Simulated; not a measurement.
# Tl2Gd4, r2SCAN +U: a self-consistent calculation at fixed positions

Program: an electronic-structure code (development build), plane waves with its own PAW datasets. The cell matches entry 1522647 of the Crystallography Open Database, at 1.032 times its volume per atom.

## Input

Lengths are in Å, energies in eV and positions fractional. Keys for the starting density, mixing and convergence are left out.

```yaml
crystal:
  lattice:
    - [5.45648316, 0.0, 0.0]
    - [-2.72824158, 4.72545186, 0.0]
    - [0.0, 0.0, 6.80670755]
  atoms:
    - { symbol: Tl, position: [0.3333, 0.6667, 0.25] }
    - { symbol: Tl, position: [0.6666, 0.3333, 0.75] }
    - { symbol: Gd, position: [0.3333, 0.6667, 0.75], spin: 7.0 }
    - { symbol: Gd, position: [0.6666, 0.3333, 0.25], spin: 7.0 }
    - { symbol: Gd, position: [0.0, 0.0, 0.0], spin: 7.0 }
    - { symbol: Gd, position: [0.0, 0.0, 0.5], spin: 7.0 }
kpoints:
  mp_grid: { grid: [4, 4, 3], shift: [0.0, 0.0, 0.0] }
magnetization:
  spin_polarized: true
scf:
  occupations: { method: cold, width: 0.1015 }
hamiltonian:
  pseudopotentials: { kind: paw }
  xc: r2scan
  hubbard:
    projectors: all-electron-ortho-atomic
    sites: [{ species: Gd, l: f, u_eff: 4.84 }]
basis:
  ecutwfc: 500
```

## Result

- Free energy: -60304.1271 eV per cell, -10050.6879 eV per atom (its zero depends on the PAW datasets)
- Energy extrapolated to zero smearing: -60304.1305 eV per cell
- Valence electrons: 98
- k-points at the start of the run: 14
- Spin: collinear
- Total spin moment of the cell: about 30.7 μB

Electrons near each atom are the smooth valence density's integral over a sphere (radii in Å: Tl 1.40, Gd 1.40). The spheres may overlap, only waves up to 11 Å⁻¹ are summed, and the values aren't ionic charges. The spin moments are the program's own, from other spheres that don't overlap.

| Atom | Electrons | Spin moment, μB |
|---|---|---|
| Tl 1 | 11.45 | -0.12 |
| Tl 2 | 11.45 | -0.12 |
| Gd 3 | 15.66 | 7.29 |
| Gd 4 | 15.66 | 7.29 |
| Gd 5 | 15.68 | 7.58 |
| Gd 6 | 15.68 | 7.58 |

Long-wave Fourier components of the smooth valence density, as its integral over the cell times exp(-iG·r), in electrons:

| h k l | d, Å | Re | Im |
|---|---|---|---|
| 1 0 0 | 4.726 | 3.93 | -0.01 |
| 1 -1 0 | 4.726 | 3.93 | -0.01 |
| 0 1 0 | 4.726 | 3.94 | 0.00 |
| 1 0 1 | 3.882 | 6.34 | 0.00 |
| 1 0 -1 | 3.882 | -6.34 | 0.00 |
| 1 -1 1 | 3.882 | -6.34 | 0.00 |
| 1 -1 -1 | 3.882 | 6.34 | 0.00 |
| 0 1 1 | 3.882 | -6.34 | 0.00 |
| 0 1 -1 | 3.882 | 6.34 | 0.00 |
| 0 0 2 | 3.403 | -15.8 | 0.00 |
| 1 0 2 | 2.762 | 35.0 | 0.01 |
| 1 0 -2 | 2.762 | 35.0 | 0.01 |
| 1 -1 2 | 2.762 | 35.0 | 0.01 |
| 1 -1 -2 | 2.762 | 35.0 | 0.01 |

This state isn't known to be the ground state.
